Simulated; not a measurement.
# Pr2Lu2S6, revPBE: a self-consistent calculation at fixed positions

Program: an electronic-structure code (development build), plane waves with its own PAW datasets. The cell is a known structure type with other elements put in, then strained and with its atoms displaced. It was generated, and needn't be a real material.

## Input

Lengths are in Å, energies in eV and positions fractional. Keys for the starting density, mixing and convergence are left out.

```yaml
crystal:
  lattice:
    - [3.860799, -0.080628, 0.041275]
    - [2.06121, -6.26443, 0.073489]
    - [-0.101663, 0.080237, -9.63268]
  atoms:
    - { symbol: Pr, position: [0.758958, 0.50987, 0.755213] }
    - { symbol: Pr, position: [0.222471, 0.509957, 0.24635] }
    - { symbol: Lu, position: [0.038217, 0.981369, 0.997492] }
    - { symbol: Lu, position: [0.975849, 0.008646, 0.510852] }
    - { symbol: S, position: [0.342866, 0.301122, 0.939487] }
    - { symbol: S, position: [0.606257, 0.714637, 0.450746] }
    - { symbol: S, position: [0.625638, 0.714541, 0.068997] }
    - { symbol: S, position: [0.319563, 0.287415, 0.552599] }
    - { symbol: S, position: [0.075686, 0.849121, 0.770616] }
    - { symbol: S, position: [0.981252, 0.190823, 0.249502] }
kpoints:
  mp_grid: { grid: [5, 3, 2], shift: [0.0, 0.0, 0.0] }
magnetization:
  spin_polarized: false
scf:
  occupations: { method: gaussian, width: 0.284 }
  lower_state_search: "off"
hamiltonian:
  pseudopotentials: { kind: paw }
  xc: revpbe
basis:
  ecutwfc: 420
```

## Result

- Free energy: -48811.0401 eV per cell, -4881.1040 eV per atom (its zero depends on the PAW datasets)
- Energy extrapolated to zero smearing: -48810.4671 eV per cell
- Valence electrons: 112
- k-points at the start of the run: 16
- Spin: not polarised

Electrons near each atom are the smooth valence density's integral over a sphere (radii in Å: Pr 1.40, Lu 1.40, S 1.32). The spheres may overlap, only waves up to 11 Å⁻¹ are summed, and the values aren't ionic charges.

| Atom | Electrons |
|---|---|
| Pr 1 | 10.34 |
| Pr 2 | 10.39 |
| Lu 3 | 23.04 |
| Lu 4 | 22.87 |
| S 5 | 5.35 |
| S 6 | 5.38 |
| S 7 | 5.46 |
| S 8 | 5.41 |
| S 9 | 5.56 |
| S 10 | 5.43 |

Long-wave Fourier components of the smooth valence density, as its integral over the cell times exp(-iG·r), in electrons:

| h k l | d, Å | Re | Im |
|---|---|---|---|
| 0 0 1 | 9.630 | 1.11 | 1.77 |
| 0 1 0 | 6.219 | 23.8 | 2.17 |
| 0 1 -1 | 5.263 | 1.18 | 1.47 |
| 0 1 1 | 5.186 | -2.19 | 6.80 |
| 0 0 2 | 4.815 | 28.4 | -1.34 |
| 0 1 -2 | 3.837 | 47.2 | 2.50 |
| 0 1 2 | 3.778 | 46.4 | -0.95 |
| 1 1 0 | 3.729 | 32.6 | -3.34 |
| 1 0 0 | 3.642 | 36.5 | -4.29 |
| 1 1 -1 | 3.507 | -4.26 | -5.64 |
| 1 1 1 | 3.448 | 5.58 | -0.70 |
| 1 0 -1 | 3.423 | 7.91 | -7.87 |
| 1 0 1 | 3.390 | -7.42 | -5.79 |
| 0 0 3 | 3.210 | -3.35 | 4.69 |

This state isn't known to be the ground state.
